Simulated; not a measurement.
# AgNTi3, r2SCAN: a self-consistent calculation at fixed positions

Program: an electronic-structure code (development build), plane waves with its own PAW datasets. The cell is a known structure type with other elements put in, at an estimated volume. It was generated, and needn't be a real material.

## Input

Lengths are in Å, energies in eV and positions fractional. Keys for the starting density, mixing and convergence are left out.

```yaml
crystal:
  lattice:
    - [4.07429438, 0.0, 0.0]
    - [0.0, 4.07429438, 0.0]
    - [0.0, 0.0, 4.07429438]
  atoms:
    - { symbol: Ag, position: [0.0, 0.0, 0.0] }
    - { symbol: "N", position: [0.5, 0.5, 0.5] }
    - { symbol: Ti, position: [0.0, 0.5, 0.5] }
    - { symbol: Ti, position: [0.5, 0.0, 0.5] }
    - { symbol: Ti, position: [0.5, 0.5, 0.0] }
kpoints:
  mp_grid: { grid: [5, 5, 5], shift: [0.0, 0.0, 0.0] }
magnetization:
  spin_polarized: false
scf:
  occupations: { method: fermi_dirac, width: 0.0651 }
  lower_state_search: "off"
hamiltonian:
  pseudopotentials: { kind: paw }
  xc: r2scan
basis:
  ecutwfc: 500
```

## Result

- Free energy: -15506.2105 eV per cell, -3101.2421 eV per atom (its zero depends on the PAW datasets)
- Energy extrapolated to zero smearing: -15506.1849 eV per cell
- Valence electrons: 60
- k-points at the start of the run: 10
- Spin: not polarised

Electrons near each atom are the smooth valence density's integral over a sphere (radii in Å: Ag 1.40, N 1.02, Ti 1.40). The spheres may overlap, only waves up to 11 Å⁻¹ are summed, and the values aren't ionic charges.

| Atom | Electrons |
|---|---|
| Ag 1 | 18.41 |
| N 2 | 5.22 |
| Ti 3 | 11.28 |
| Ti 4 | 11.28 |
| Ti 5 | 11.28 |

Long-wave Fourier components of the smooth valence density, as its integral over the cell times exp(-iG·r), in electrons:

| h k l | d, Å | Re | Im |
|---|---|---|---|
| 0 0 1 | 4.074 | 2.14 | 0.00 |
| 0 1 0 | 4.074 | 2.14 | 0.00 |
| 1 0 0 | 4.074 | 2.14 | 0.00 |
| 0 1 1 | 2.881 | 8.51 | 0.00 |
| 0 1 -1 | 2.881 | 8.51 | 0.00 |
| 1 0 1 | 2.881 | 8.51 | 0.00 |
| 1 0 -1 | 2.881 | 8.51 | 0.00 |
| 1 1 0 | 2.881 | 8.51 | 0.00 |
| 1 -1 0 | 2.881 | 8.51 | 0.00 |
| 1 1 1 | 2.352 | 24.7 | 0.00 |
| 1 1 -1 | 2.352 | 24.7 | 0.00 |
| 1 -1 1 | 2.352 | 24.7 | 0.00 |
| 1 -1 -1 | 2.352 | 24.7 | 0.00 |
| 0 0 2 | 2.037 | 25.4 | 0.00 |

This state isn't known to be the ground state.
